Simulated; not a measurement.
# Rh2Ca2Bi, a composed functional: a self-consistent calculation at fixed positions

Program: an electronic-structure code (development build), plane waves with its own PAW datasets. The cell is a known structure type with other elements put in, at an estimated volume. It was generated, and needn't be a real material.

## Input

Lengths are in Å, energies in eV and positions fractional. Keys for the starting density, mixing and convergence are left out.

```yaml
crystal:
  lattice:
    - [0.0, 4.135579, 0.0]
    - [4.135579, 0.0, 0.0]
    - [2.067789, 2.067789, -6.603538]
  atoms:
    - { symbol: Rh, position: [0.25, 0.75, 0.5] }
    - { symbol: Rh, position: [0.75, 0.25, 0.5] }
    - { symbol: Ca, position: [0.344, 0.344, 0.312] }
    - { symbol: Ca, position: [0.656, 0.656, 0.688] }
    - { symbol: Bi, position: [0.0, 0.0, 0.0] }
kpoints:
  mp_grid: { grid: [3, 3, 2], shift: [0, 0, 0] }
magnetization:
  spin_polarized: false
scf:
  occupations: { method: fermi_dirac }
hamiltonian:
  pseudopotentials: { kind: paw }
  xc:
    exchange: pbe
    correlation: pbe
    exx: { coeff: 0.11, omega: 0.168 }
basis:
  ecutwfc: 420
```

## Result

The hybrid ran on the mesh above. Its free energy and density were then corrected to a 5×5×3 mesh, by adding the change that a PBE run showed between the two meshes.

- Free energy: -28837.1612 eV per cell, -5767.4322 eV per atom (its zero depends on the PAW datasets)
- Valence electrons: 69
- k-points at the start of the run: 8
- Spin: not polarised

Electrons near each atom are the smooth valence density's integral over a sphere (radii in Å: Rh 1.40, Ca 1.40, Bi 1.40). The spheres may overlap, only waves up to 11 Å⁻¹ are summed, and the values aren't ionic charges.

| Atom | Electrons |
|---|---|
| Rh 1 | 16.57 |
| Rh 2 | 16.57 |
| Ca 3 | 9.20 |
| Ca 4 | 9.20 |
| Bi 5 | 12.71 |

Long-wave Fourier components of the smooth valence density, as its integral over the cell times exp(-iG·r), in electrons:

| h k l | d, Å | Re | Im |
|---|---|---|---|
| 0 0 1 | 6.604 | -24.6 | 0.00 |
| 0 1 0 | 3.947 | 2.44 | 0.00 |
| 0 1 1 | 3.947 | 2.44 | 0.00 |
| 1 0 0 | 3.947 | 2.44 | 0.00 |
| 1 0 1 | 3.947 | 2.44 | 0.00 |
| 0 0 2 | 3.302 | 23.2 | 0.00 |
| 0 1 2 | 3.014 | 19.0 | 0.00 |
| 0 1 -1 | 3.014 | 19.0 | 0.00 |
| 1 0 2 | 3.014 | 19.0 | 0.00 |
| 1 0 -1 | 3.014 | 19.0 | 0.00 |
| 1 1 1 | 2.924 | -2.52 | 0.00 |
| 1 -1 0 | 2.924 | -2.53 | 0.00 |
| 1 1 0 | 2.674 | 22.4 | 0.00 |
| 1 1 2 | 2.674 | 22.4 | 0.00 |

This state isn't known to be the ground state.
